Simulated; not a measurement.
# Cl8Rb2Sr2, r2SCAN: a self-consistent calculation at fixed positions

Program: an electronic-structure code (development build), plane waves with its own PAW datasets. The cell is a known structure type with other elements put in, at an estimated volume. It was generated, and needn't be a real material.

## Input

Lengths are in Å, energies in eV and positions fractional. Keys for the starting density, mixing and convergence are left out.

```yaml
crystal:
  lattice:
    - [0.0, 6.063179, 0.0]
    - [1.382419, -3.03159, 6.276171]
    - [10.026538, 0.0, 0.0]
  atoms:
    - { symbol: Cl, position: [0.313, 0.0374, 0.1446] }
    - { symbol: Cl, position: [0.7756, 0.9626, 0.3554] }
    - { symbol: Cl, position: [0.687, 0.9626, 0.8554] }
    - { symbol: Cl, position: [0.2244, 0.0374, 0.6446] }
    - { symbol: Rb, position: [0.7263, 0.5, 0.75] }
    - { symbol: Rb, position: [0.2737, 0.5, 0.25] }
    - { symbol: Cl, position: [0.1645, 0.371, 0.9306] }
    - { symbol: Cl, position: [0.2935, 0.629, 0.5694] }
    - { symbol: Cl, position: [0.8355, 0.629, 0.0694] }
    - { symbol: Cl, position: [0.7065, 0.371, 0.4306] }
    - { symbol: Sr, position: [0.0, 0.0, 0.0] }
    - { symbol: Sr, position: [0.5, 0.0, 0.5] }
kpoints:
  mp_grid: { grid: [4, 3, 2], shift: [0.0, 0.5, 0.0] }
magnetization:
  spin_polarized: false
scf:
  occupations: { method: fermi_dirac }
  lower_state_search: "off"
hamiltonian:
  pseudopotentials: { kind: paw }
  xc: r2scan
basis:
  ecutwfc: 500
```

## Result

- Free energy: -22350.0800 eV per cell, -1862.5067 eV per atom (its zero depends on the PAW datasets)
- Energy extrapolated to zero smearing: -22349.8617 eV per cell
- Valence electrons: 94
- k-points at the start of the run: 14
- Spin: not polarised

Electrons near each atom are the smooth valence density's integral over a sphere (radii in Å: Cl 1.28, Rb 1.40, Sr 1.40). The spheres may overlap, only waves up to 11 Å⁻¹ are summed, and the values aren't ionic charges.

| Atom | Electrons |
|---|---|
| Cl 1 | 6.26 |
| Cl 2 | 6.26 |
| Cl 3 | 6.26 |
| Cl 4 | 6.26 |
| Rb 5 | 7.44 |
| Rb 6 | 7.44 |
| Cl 7 | 6.27 |
| Cl 8 | 6.27 |
| Cl 9 | 6.27 |
| Cl 10 | 6.27 |
| Sr 11 | 8.65 |
| Sr 12 | 8.65 |

Long-wave Fourier components of the smooth valence density, as its integral over the cell times exp(-iG·r), in electrons:

| h k l | d, Å | Re | Im |
|---|---|---|---|
| 0 1 0 | 6.276 | 8.33 | 0.00 |
| 1 0 0 | 5.460 | -1.82 | 0.00 |
| 1 -1 0 | 5.460 | 1.82 | 0.00 |
| 1 -1 -1 | 4.970 | 14.8 | 0.00 |
| 1 0 1 | 4.970 | 14.8 | 0.00 |
| 0 0 2 | 4.896 | 10.2 | 0.00 |
| 1 0 -1 | 4.589 | 20.9 | 0.00 |
| 1 -1 1 | 4.589 | 20.9 | 0.00 |
| 0 1 2 | 4.339 | 17.7 | 0.00 |
| 1 -1 -2 | 3.827 | 14.8 | 0.00 |
| 1 0 2 | 3.827 | -14.8 | 0.00 |
| 0 1 -2 | 3.511 | 3.68 | 0.00 |
| 1 0 -2 | 3.486 | 20.0 | 0.00 |
| 1 -1 2 | 3.486 | -20.0 | 0.00 |

This state isn't known to be the ground state.
